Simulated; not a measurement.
# Ba3Ge2Ga2N2, a composed functional: a self-consistent calculation at fixed positions

Program: an electronic-structure code (development build), plane waves with its own PAW datasets. The cell is a crystal's, with a point defect. It was generated, and needn't be a real material.

## Input

Lengths are in Å, energies in eV and positions fractional. Keys for the starting density, mixing and convergence are left out.

```yaml
crystal:
  lattice:
    - [7.472807, -0.203505, -0.061948]
    - [-0.118189, 4.098424, -0.051533]
    - [-3.180671, -0.023314, 9.091847]
  atoms:
    - { symbol: Ba, position: [0.800741, 0.252215, 0.038665] }
    - { symbol: Ba, position: [0.205888, 0.755972, 0.963685] }
    - { symbol: Ba, position: [0.189249, 0.751228, 0.381913] }
    - { symbol: Ge, position: [0.338047, 0.249214, 0.704042] }
    - { symbol: Ge, position: [0.655147, 0.749109, 0.294622] }
    - { symbol: Ga, position: [0.460925, 0.246111, 0.245955] }
    - { symbol: Ga, position: [0.539444, 0.760265, 0.752903] }
    - { symbol: "N", position: [0.190725, 0.249835, 0.176624] }
    - { symbol: "N", position: [0.809091, 0.755784, 0.828383] }
kpoints:
  mp_grid: { grid: [3, 5, 2], shift: [0.0, 0.0, 0.0] }
magnetization:
  spin_polarized: false
scf:
  occupations: { method: fermi_dirac }
  lower_state_search: "off"
hamiltonian:
  pseudopotentials: { kind: paw }
  xc: { exchange: rpbe, correlation: vwn5 }
total_charge: -1
basis:
  ecutwfc: 420
```

## Result

- Free energy: -35173.3458 eV per cell, -3908.1495 eV per atom (its zero depends on the PAW datasets)
- Energy extrapolated to zero smearing: -35173.2769 eV per cell
- Valence electrons: 95
- k-points at the start of the run: 16
- Spin: not polarised

Electrons near each atom are the smooth valence density's integral over a sphere (radii in Å: Ba 1.40, Ge 1.40, Ga 1.40, N 1.02). The spheres may overlap, only waves up to 11 Å⁻¹ are summed, and the values aren't ionic charges.

| Atom | Electrons |
|---|---|
| Ba 1 | 7.46 |
| Ba 2 | 7.45 |
| Ba 3 | 7.42 |
| Ge 4 | 12.98 |
| Ge 5 | 12.96 |
| Ga 6 | 12.45 |
| Ga 7 | 12.36 |
| N 8 | 4.80 |
| N 9 | 4.68 |

Long-wave Fourier components of the smooth valence density, as its integral over the cell times exp(-iG·r), in electrons:

| h k l | d, Å | Re | Im |
|---|---|---|---|
| 0 0 1 | 9.063 | 7.94 | -5.96 |
| 1 0 0 | 7.023 | -26.3 | -7.54 |
| 1 0 -1 | 6.772 | 1.74 | 6.97 |
| 1 0 1 | 4.817 | 11.8 | 3.24 |
| 1 0 -2 | 4.579 | 40.3 | -2.34 |
| 0 0 2 | 4.532 | -35.6 | 5.39 |
| 0 1 0 | 4.093 | 1.29 | 5.21 |
| 0 1 -1 | 3.766 | 5.54 | -4.06 |
| 2 0 -1 | 3.727 | 10.7 | 1.32 |
| 0 1 1 | 3.695 | -5.17 | -2.65 |
| 1 -1 0 | 3.634 | 16.7 | -1.33 |
| 1 -1 -1 | 3.567 | -0.63 | -1.48 |
| 2 0 0 | 3.512 | -7.90 | -3.08 |
| 1 1 0 | 3.446 | -18.1 | 0.98 |

This state isn't known to be the ground state.
